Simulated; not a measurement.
# Y2C2I2, r2SCAN: a self-consistent calculation at fixed positions

Program: an electronic-structure code (development build), plane waves with its own PAW datasets. The cell is strained, with displaced atoms. It was generated, and needn't be a real material.

## Input

Lengths are in Å, energies in eV and positions fractional. Keys for the starting density, mixing and convergence are left out.

```yaml
crystal:
  lattice:
    - [0.005263, 3.983165, 0.020796]
    - [3.709308, -1.986699, -0.025792]
    - [0.604768, -0.055194, -10.604469]
  atoms:
    - { symbol: "Y", position: [0.134958, 0.278278, 0.856317] }
    - { symbol: "Y", position: [0.835951, 0.717201, 0.136099] }
    - { symbol: C, position: [0.463891, 0.860717, 0.97638] }
    - { symbol: C, position: [0.592668, 0.139341, 0.022886] }
    - { symbol: I, position: [0.182248, 0.394429, 0.326766] }
    - { symbol: I, position: [0.847375, 0.716562, 0.666213] }
kpoints:
  mp_grid: { grid: [5, 5, 2], shift: [0.0, 0.0, 0.5] }
magnetization:
  spin_polarized: false
scf:
  occupations: { method: methfessel_paxton, width: 0.0528 }
  lower_state_search: "off"
hamiltonian:
  pseudopotentials: { kind: paw }
  xc: r2scan
basis:
  ecutwfc: 500
```

## Result

- Free energy: -23283.9070 eV per cell, -3880.6512 eV per atom (its zero depends on the PAW datasets)
- Energy extrapolated to zero smearing: -23283.9071 eV per cell
- Valence electrons: 64
- k-points at the start of the run: 25
- Spin: not polarised

Electrons near each atom are the smooth valence density's integral over a sphere (radii in Å: Y 1.40, C 1.06, I 1.40). The spheres may overlap, only waves up to 11 Å⁻¹ are summed, and the values aren't ionic charges.

| Atom | Electrons |
|---|---|
| Y 1 | 8.79 |
| Y 2 | 8.84 |
| C 3 | 4.54 |
| C 4 | 4.53 |
| I 5 | 15.17 |
| I 6 | 15.17 |

Long-wave Fourier components of the smooth valence density, as the integral over the cell of the density times exp(-iG·r), in electrons:

| h k l | d, Å | Re | Im |
|---|---|---|---|
| 0 0 1 | 10.601 | 4.92 | -0.03 |
| 0 0 2 | 5.301 | -11.4 | -0.78 |
| 0 1 0 | 3.705 | -10.8 | 4.32 |
| 0 1 1 | 3.566 | -0.20 | 3.97 |
| 0 0 3 | 3.534 | 17.3 | 0.79 |
| 1 0 0 | 3.513 | 13.5 | 0.52 |
| 1 -1 0 | 3.503 | 13.9 | 4.27 |
| 0 1 -1 | 3.433 | 14.5 | -8.09 |
| 1 -1 -1 | 3.365 | -14.1 | -3.73 |
| 1 0 1 | 3.354 | -14.9 | 3.76 |
| 1 0 -1 | 3.315 | 3.48 | -0.58 |
| 1 -1 1 | 3.289 | 5.01 | 4.02 |
| 0 1 2 | 3.128 | 32.5 | -5.60 |
| 1 -1 -2 | 2.975 | 12.4 | 2.88 |

This state isn't known to be the ground state.
